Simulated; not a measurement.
# La2Cs2P6Zn2, PBE: a self-consistent calculation at fixed positions

Program: an electronic-structure code (development build), plane waves with its own PAW datasets. The cell is a known structure type with other elements put in, at an estimated volume. It was generated, and needn't be a real material.

## Input

Lengths are in Å, energies in eV and positions fractional. Keys for the starting density, mixing and convergence are left out.

```yaml
crystal:
  lattice:
    - [3.987076, 0.0, 0.0]
    - [1.993538, -7.614, 0.0]
    - [0.0, 0.0, -10.537038]
  atoms:
    - { symbol: La, position: [0.0, 0.0, 0.0] }
    - { symbol: La, position: [0.0, 0.0, 0.5] }
    - { symbol: Cs, position: [0.74096, 0.51808, 0.75] }
    - { symbol: Cs, position: [0.25904, 0.48192, 0.25] }
    - { symbol: P, position: [0.38134, 0.23732, 0.94178] }
    - { symbol: P, position: [0.61866, 0.76268, 0.44178] }
    - { symbol: P, position: [0.61866, 0.76268, 0.05822] }
    - { symbol: P, position: [0.38134, 0.23732, 0.55822] }
    - { symbol: P, position: [0.05468, 0.89064, 0.75] }
    - { symbol: P, position: [0.94532, 0.10936, 0.25] }
    - { symbol: Zn, position: [0.4601, 0.0798, 0.75] }
    - { symbol: Zn, position: [0.5399, 0.9202, 0.25] }
kpoints:
  mp_grid: { grid: [5, 3, 2], shift: [0.0, 0.0, 0.5] }
magnetization:
  spin_polarized: false
scf:
  occupations: { method: fermi_dirac }
  lower_state_search: "off"
hamiltonian:
  pseudopotentials: { kind: paw }
  xc: pbe
total_charge: -1
basis:
  ecutwfc: 420
```

## Result

- Free energy: -35010.1955 eV per cell, -2917.5163 eV per atom (its zero depends on the PAW datasets)
- Energy extrapolated to zero smearing: -35010.0249 eV per cell
- Valence electrons: 95
- k-points at the start of the run: 8
- Spin: not polarised

Electrons near each atom are the smooth valence density's integral over a sphere (radii in Å: La 1.40, Cs 1.40, P 1.39, Zn 1.40). The spheres may overlap, only waves up to 11 Å⁻¹ are summed, and the values aren't ionic charges.

| Atom | Electrons |
|---|---|
| La 1 | 8.49 |
| La 2 | 8.49 |
| Cs 3 | 6.73 |
| Cs 4 | 6.73 |
| P 5 | 4.46 |
| P 6 | 4.46 |
| P 7 | 4.46 |
| P 8 | 4.46 |
| P 9 | 4.54 |
| P 10 | 4.54 |
| Zn 11 | 11.57 |
| Zn 12 | 11.57 |

Long-wave Fourier components of the smooth valence density, as its integral over the cell times exp(-iG·r), in electrons:

| h k l | d, Å | Re | Im |
|---|---|---|---|
| 0 1 0 | 7.614 | 31.5 | 0.00 |
| 0 1 1 | 6.171 | 9.54 | 0.00 |
| 0 1 -1 | 6.171 | -9.54 | 0.00 |
| 0 0 2 | 5.269 | -14.1 | 0.00 |
| 0 1 2 | 4.332 | 1.66 | 0.00 |
| 0 1 -2 | 4.332 | 1.66 | 0.00 |
| 1 0 0 | 3.857 | -10.3 | 0.00 |
| 1 1 0 | 3.857 | -10.3 | 0.00 |
| 0 2 0 | 3.807 | 20.3 | 0.00 |
| 1 0 1 | 3.622 | 0.49 | 0.00 |
| 1 0 -1 | 3.622 | -0.49 | 0.00 |
| 1 1 1 | 3.622 | -0.49 | 0.00 |
| 1 1 -1 | 3.622 | 0.49 | 0.00 |
| 0 2 1 | 3.580 | 13.0 | 0.00 |

This state isn't known to be the ground state.
